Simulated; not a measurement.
# Rb4S4, a composed functional: a self-consistent calculation at fixed positions

Program: an electronic-structure code (development build), plane waves with its own PAW datasets. The cell is strained, with displaced atoms. It was generated, and needn't be a real material.

## Input

Lengths are in Å, energies in eV and positions fractional. Keys for the starting density, mixing and convergence are left out.

```yaml
crystal:
  lattice:
    - [2.845718, -4.057382, -0.025945]
    - [6.091194, 4.154524, 0.011694]
    - [-2.925766, -1.945549, 8.123915]
  atoms:
    - { symbol: Rb, position: [0.963846, 0.001819, 0.979886] }
    - { symbol: Rb, position: [0.986154, 0.48569, 0.4841] }
    - { symbol: Rb, position: [0.530299, 0.501044, 0.004163] }
    - { symbol: Rb, position: [0.477738, 0.999517, 0.487558] }
    - { symbol: S, position: [0.009655, 0.768557, 0.248168] }
    - { symbol: S, position: [0.999257, 0.280812, 0.78758] }
    - { symbol: S, position: [0.470964, 0.238667, 0.229649] }
    - { symbol: S, position: [0.548839, 0.775586, 0.75014] }
kpoints:
  mp_grid: { grid: [4, 3, 3], shift: [0.0, 0.0, 0.5] }
magnetization:
  spin_polarized: false
scf:
  occupations: { method: fermi_dirac, width: 0.0154 }
  lower_state_search: "off"
hamiltonian:
  pseudopotentials: { kind: paw }
  xc: { exchange: r2scan, correlation: pbe }
basis:
  ecutwfc: 500
```

## Result

- Free energy: -16736.4438 eV per cell, -2092.0555 eV per atom (its zero depends on the PAW datasets)
- Energy extrapolated to zero smearing: -16736.4307 eV per cell
- Valence electrons: 60
- k-points at the start of the run: 19
- Spin: not polarised

Electrons near each atom are the smooth valence density's integral over a sphere (radii in Å: Rb 1.40, S 1.32). The spheres may overlap, only waves up to 11 Å⁻¹ are summed, and the values aren't ionic charges.

| Atom | Electrons |
|---|---|
| Rb 1 | 7.51 |
| Rb 2 | 7.47 |
| Rb 3 | 7.49 |
| Rb 4 | 7.48 |
| S 5 | 5.05 |
| S 6 | 5.05 |
| S 7 | 5.05 |
| S 8 | 5.05 |

Long-wave Fourier components of the smooth valence density, as the integral over the cell of the density times exp(-iG·r), in electrons:

| h k l | d, Å | Re | Im |
|---|---|---|---|
| 0 0 1 | 8.129 | 2.13 | -0.72 |
| 0 1 0 | 6.772 | 0.88 | -0.67 |
| 0 1 -1 | 6.656 | -0.08 | -1.37 |
| 1 0 0 | 4.955 | 0.27 | 2.62 |
| 0 1 1 | 4.415 | -0.40 | -0.86 |
| 0 1 -2 | 4.319 | -1.86 | -2.20 |
| 1 0 -1 | 4.251 | 2.81 | 1.89 |
| 1 0 1 | 4.212 | -2.02 | 3.32 |
| 0 0 2 | 4.065 | 7.15 | 3.82 |
| 1 1 0 | 4.014 | -2.88 | -1.38 |
| 1 1 -1 | 4.006 | 7.33 | 2.14 |
| 1 -1 0 | 3.984 | 0.28 | -0.54 |
| 1 -1 1 | 3.944 | 6.42 | 2.08 |
| 0 2 -1 | 3.685 | 0.82 | -0.89 |

This state isn't known to be the ground state.
